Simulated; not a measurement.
# AuTmSi, r2SCAN: a self-consistent calculation at fixed positions

Program: an electronic-structure code (development build), plane waves with its own PAW datasets. The cell is a known structure type with other elements put in, then strained and with its atoms displaced. It was generated, and needn't be a real material.

## Input

Lengths are in Å, energies in eV and positions fractional. Keys for the starting density, mixing and convergence are left out.

```yaml
crystal:
  lattice:
    - [4.252173, 0.009864, 0.005821]
    - [-2.117544, 3.644364, 0.007532]
    - [0.00569, 0.011787, 4.133154]
  atoms:
    - { symbol: Au, position: [0.676562, 0.297635, 0.406251] }
    - { symbol: Tm, position: [0.938351, 0.992304, 0.007759] }
    - { symbol: Si, position: [0.289739, 0.63018, 0.522546] }
kpoints:
  mp_grid: { grid: [5, 5, 4], shift: [0.5, 0.5, 0.0] }
magnetization:
  spin_polarized: false
scf:
  occupations: { method: fermi_dirac }
  lower_state_search: standard
hamiltonian:
  pseudopotentials: { kind: paw }
  xc: r2scan
basis:
  ecutwfc: 500
```

## Result

- Free energy: -26726.3548 eV per cell, -8908.7849 eV per atom (its zero depends on the PAW datasets)
- Energy extrapolated to zero smearing: -26726.1880 eV per cell
- Valence electrons: 46
- k-points at the start of the run: 51
- Spin: not polarised

Electrons near each atom are the smooth valence density's integral over a sphere (radii in Å: Au 1.40, Tm 1.40, Si 1.40). The spheres may overlap, only waves up to 11 Å⁻¹ are summed, and the values aren't ionic charges.

| Atom | Electrons |
|---|---|
| Au 1 | 18.20 |
| Tm 2 | 20.89 |
| Si 3 | 3.53 |

Long-wave Fourier components of the smooth valence density, as its integral over the cell times exp(-iG·r), in electrons:

| h k l | d, Å | Re | Im |
|---|---|---|---|
| 0 0 1 | 4.133 | 4.16 | -8.74 |
| 1 0 0 | 3.682 | 9.69 | 17.2 |
| 1 -1 0 | 3.667 | 5.63 | -2.09 |
| 0 1 0 | 3.649 | 12.2 | -10.9 |
| 1 0 1 | 2.756 | 23.8 | 0.30 |
| 1 -1 -1 | 2.744 | 24.9 | 6.87 |
| 0 1 1 | 2.743 | 12.3 | 9.62 |
| 1 -1 1 | 2.742 | 16.9 | 14.0 |
| 1 0 -1 | 2.742 | 12.2 | -3.55 |
| 0 1 -1 | 2.728 | 23.7 | 7.73 |
| 2 -1 0 | 2.126 | 16.5 | 5.57 |
| 1 1 0 | 2.116 | 18.8 | 6.45 |
| 1 -2 0 | 2.107 | 18.4 | -0.24 |
| 0 0 2 | 2.067 | 14.8 | 5.65 |

This state isn't known to be the ground state.
